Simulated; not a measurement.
# Tl2Hg2, ωPBEh: a self-consistent calculation at fixed positions

Program: an electronic-structure code (development build), plane waves with its own PAW datasets. The cell is strained, with displaced atoms. It was generated, and needn't be a real material.

## Input

Lengths are in Å, energies in eV and positions fractional. Keys for the starting density, mixing and convergence are left out.

```yaml
crystal:
  lattice:
    - [7.462086, -0.023096, 0.011171]
    - [-0.011548, 3.731214, 0.002266]
    - [0.005585, 0.002266, 3.729234]
  atoms:
    - { symbol: Tl, position: [0.272384, 0.540917, 0.49569] }
    - { symbol: Tl, position: [0.777756, 0.477851, 0.343123] }
    - { symbol: Hg, position: [0.007843, 0.113506, 0.100365] }
    - { symbol: Hg, position: [0.496691, 0.921196, 0.962602] }
kpoints:
  mp_grid: { grid: [2, 3, 3], shift: [0, 0, 0] }
magnetization:
  spin_polarized: false
scf:
  occupations: { method: cold, width: 0.1194 }
hamiltonian:
  pseudopotentials: { kind: paw }
  xc: wpbeh
basis:
  ecutwfc: 420
```

## Result

The hybrid ran on the mesh above. Its free energy and density were then corrected to a 3×5×5 mesh, by adding the change that a PBE run showed between the two meshes.

- Free energy: -50479.4733 eV per cell, -12619.8683 eV per atom (its zero depends on the PAW datasets)
- Valence electrons: 66
- k-points at the start of the run: 10
- Spin: not polarised

Electrons near each atom are the smooth valence density's integral over a sphere (radii in Å: Tl 1.40, Hg 1.40). The spheres may overlap, only waves up to 11 Å⁻¹ are summed, and the values aren't ionic charges.

| Atom | Electrons |
|---|---|
| Tl 1 | 11.30 |
| Tl 2 | 11.45 |
| Hg 3 | 18.77 |
| Hg 4 | 18.60 |

Long-wave Fourier components of the smooth valence density, as its integral over the cell times exp(-iG·r), in electrons:

| h k l | d, Å | Re | Im |
|---|---|---|---|
| 1 0 0 | 7.462 | 0.35 | -1.35 |
| 0 1 0 | 3.731 | 7.36 | -1.63 |
| 2 0 0 | 3.731 | 13.1 | 4.38 |
| 0 0 1 | 3.729 | 12.9 | -12.4 |
| 1 -1 0 | 3.345 | -4.66 | 14.9 |
| 1 0 1 | 3.340 | 3.85 | -9.64 |
| 1 0 -1 | 3.332 | -7.68 | 14.8 |
| 1 1 0 | 3.329 | 0.70 | -16.7 |
| 2 -1 0 | 2.647 | 30.3 | -1.36 |
| 2 0 1 | 2.642 | 29.5 | -2.32 |
| 0 1 1 | 2.639 | 19.1 | 0.60 |
| 0 1 -1 | 2.636 | 31.4 | -4.15 |
| 2 0 -1 | 2.634 | 27.5 | -4.00 |
| 2 1 0 | 2.630 | 27.9 | -6.57 |

This state isn't known to be the ground state.
